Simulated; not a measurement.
# La2Pt6Al2, ωPBEh: a self-consistent calculation at fixed positions

Program: an electronic-structure code (development build), plane waves with its own PAW datasets. The cell is a known structure type with other elements put in, then strained and with its atoms displaced. It was generated, and needn't be a real material.

## Input

Lengths are in Å, energies in eV and positions fractional. Keys for the starting density, mixing and convergence are left out.

```yaml
crystal:
  lattice:
    - [2.960441, 1.720535, 4.920445]
    - [-2.905299, 1.764187, 4.871024]
    - [0.065374, -3.455137, 4.885232]
  atoms:
    - { symbol: La, position: [0.260485, 0.245994, 0.252342] }
    - { symbol: La, position: [0.742097, 0.747205, 0.74664] }
    - { symbol: Pt, position: [0.791471, 0.713793, 0.247794] }
    - { symbol: Pt, position: [0.234795, 0.791028, 0.721442] }
    - { symbol: Pt, position: [0.719635, 0.251764, 0.792294] }
    - { symbol: Pt, position: [0.21192, 0.272609, 0.754137] }
    - { symbol: Pt, position: [0.751107, 0.214589, 0.305866] }
    - { symbol: Pt, position: [0.26726, 0.739595, 0.228578] }
    - { symbol: Al, position: [0.98674, 0.993801, 0.987955] }
    - { symbol: Al, position: [0.494502, 0.498396, 0.511646] }
kpoints:
  mp_grid: { grid: [2, 2, 2], shift: [0, 0, 0] }
magnetization:
  spin_polarized: false
scf:
  occupations: { method: gaussian, width: 0.0176 }
hamiltonian:
  pseudopotentials: { kind: paw }
  xc: wpbeh
basis:
  ecutwfc: 420
```

## Result

The hybrid ran on the mesh above. Its free energy and density were then corrected to a 4×4×4 mesh, by adding the change that a PBE run showed between the two meshes.

- Free energy: -88655.5606 eV per cell, -8865.5561 eV per atom (its zero depends on the PAW datasets)
- Valence electrons: 136
- k-points at the start of the run: 8
- Spin: not polarised

Electrons near each atom are the smooth valence density's integral over a sphere (radii in Å: La 1.40, Pt 1.40, Al 1.40). The spheres may overlap, only waves up to 11 Å⁻¹ are summed, and the values aren't ionic charges.

| Atom | Electrons |
|---|---|
| La 1 | 8.50 |
| La 2 | 8.48 |
| Pt 3 | 17.64 |
| Pt 4 | 17.75 |
| Pt 5 | 17.73 |
| Pt 6 | 17.58 |
| Pt 7 | 17.59 |
| Pt 8 | 17.52 |
| Al 9 | 6.44 |
| Al 10 | 5.51 |

Long-wave Fourier components of the smooth valence density, as its integral over the cell times exp(-iG·r), in electrons:

| h k l | d, Å | Re | Im |
|---|---|---|---|
| 0 0 1 | 4.892 | -1.52 | 0.54 |
| 1 1 1 | 4.892 | 2.73 | 0.60 |
| 0 1 0 | 4.832 | 0.54 | -0.35 |
| 1 0 0 | 4.822 | 3.56 | -0.10 |
| 1 1 0 | 4.250 | 17.1 | 1.82 |
| 1 0 1 | 4.235 | 15.7 | -0.61 |
| 0 1 1 | 4.143 | 16.4 | 2.57 |
| 0 1 -1 | 3.002 | -14.8 | -1.60 |
| 2 1 1 | 2.997 | -12.0 | -1.32 |
| 1 1 2 | 2.991 | -10.3 | 5.06 |
| 1 2 1 | 2.969 | -12.3 | 1.29 |
| 1 0 -1 | 2.964 | -12.7 | -0.52 |
| 1 -1 0 | 2.932 | -13.4 | -2.79 |
| 1 0 2 | 2.564 | -18.0 | 1.90 |

This state isn't known to be the ground state.
